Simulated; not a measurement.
# O3CoNd, LDA: a self-consistent calculation at fixed positions

Program: an electronic-structure code (development build), plane waves with its own PAW datasets. The cell is strained, with displaced atoms. It was generated, and needn't be a real material.

## Input

Lengths are in Å, energies in eV and positions fractional. Keys for the starting density, mixing and convergence are left out.

```yaml
crystal:
  lattice:
    - [3.698983, -0.002899, 0.009002]
    - [-0.002899, 3.639355, 0.021679]
    - [0.009002, 0.021679, 3.715583]
  atoms:
    - { symbol: O, position: [0.532105, 0.438692, 0.009002] }
    - { symbol: O, position: [0.043306, 0.460956, 0.512894] }
    - { symbol: O, position: [0.514502, 0.028029, 0.563851] }
    - { symbol: Co, position: [0.484114, 0.541906, 0.526133] }
    - { symbol: Nd, position: [0.986767, 0.04251, 0.002787] }
kpoints:
  mp_grid: { grid: [5, 5, 5], shift: [0.0, 0.0, 0.0] }
magnetization:
  spin_polarized: false
scf:
  occupations: { method: fermi_dirac }
  lower_state_search: "off"
hamiltonian:
  pseudopotentials: { kind: paw }
  xc: lda
basis:
  ecutwfc: 420
```

## Result

- Free energy: -13874.0166 eV per cell, -2774.8033 eV per atom (its zero depends on the PAW datasets)
- Energy extrapolated to zero smearing: -13873.7282 eV per cell
- Valence electrons: 49
- k-points at the start of the run: 63
- Spin: not polarised

Electrons near each atom are the smooth valence density's integral over a sphere (radii in Å: O 0.95, Co 1.39, Nd 1.40). The spheres may overlap, only waves up to 11 Å⁻¹ are summed, and the values aren't ionic charges.

| Atom | Electrons |
|---|---|
| O 1 | 5.73 |
| O 2 | 5.81 |
| O 3 | 5.76 |
| Co 4 | 18.89 |
| Nd 5 | 11.66 |

Long-wave Fourier components of the smooth valence density, as its integral over the cell times exp(-iG·r), in electrons:

| h k l | d, Å | Re | Im |
|---|---|---|---|
| 0 0 1 | 3.715 | -9.83 | 4.17 |
| 1 0 0 | 3.699 | -10.4 | -0.55 |
| 0 1 0 | 3.639 | -9.79 | -2.53 |
| 1 0 1 | 2.628 | 12.9 | 0.15 |
| 0 1 1 | 2.615 | 12.5 | -4.77 |
| 1 0 -1 | 2.615 | 12.4 | 6.17 |
| 1 -1 0 | 2.596 | 11.6 | 5.40 |
| 1 1 0 | 2.592 | 12.7 | -0.98 |
| 0 1 -1 | 2.585 | 12.9 | -3.83 |
| 1 1 1 | 2.138 | 3.14 | 0.56 |
| 1 -1 -1 | 2.133 | 3.43 | -5.33 |
| 1 -1 1 | 2.123 | 1.96 | -5.69 |
| 1 1 -1 | 2.114 | 3.11 | 0.79 |
| 0 0 2 | 1.858 | 18.2 | -5.64 |

This state isn't known to be the ground state.
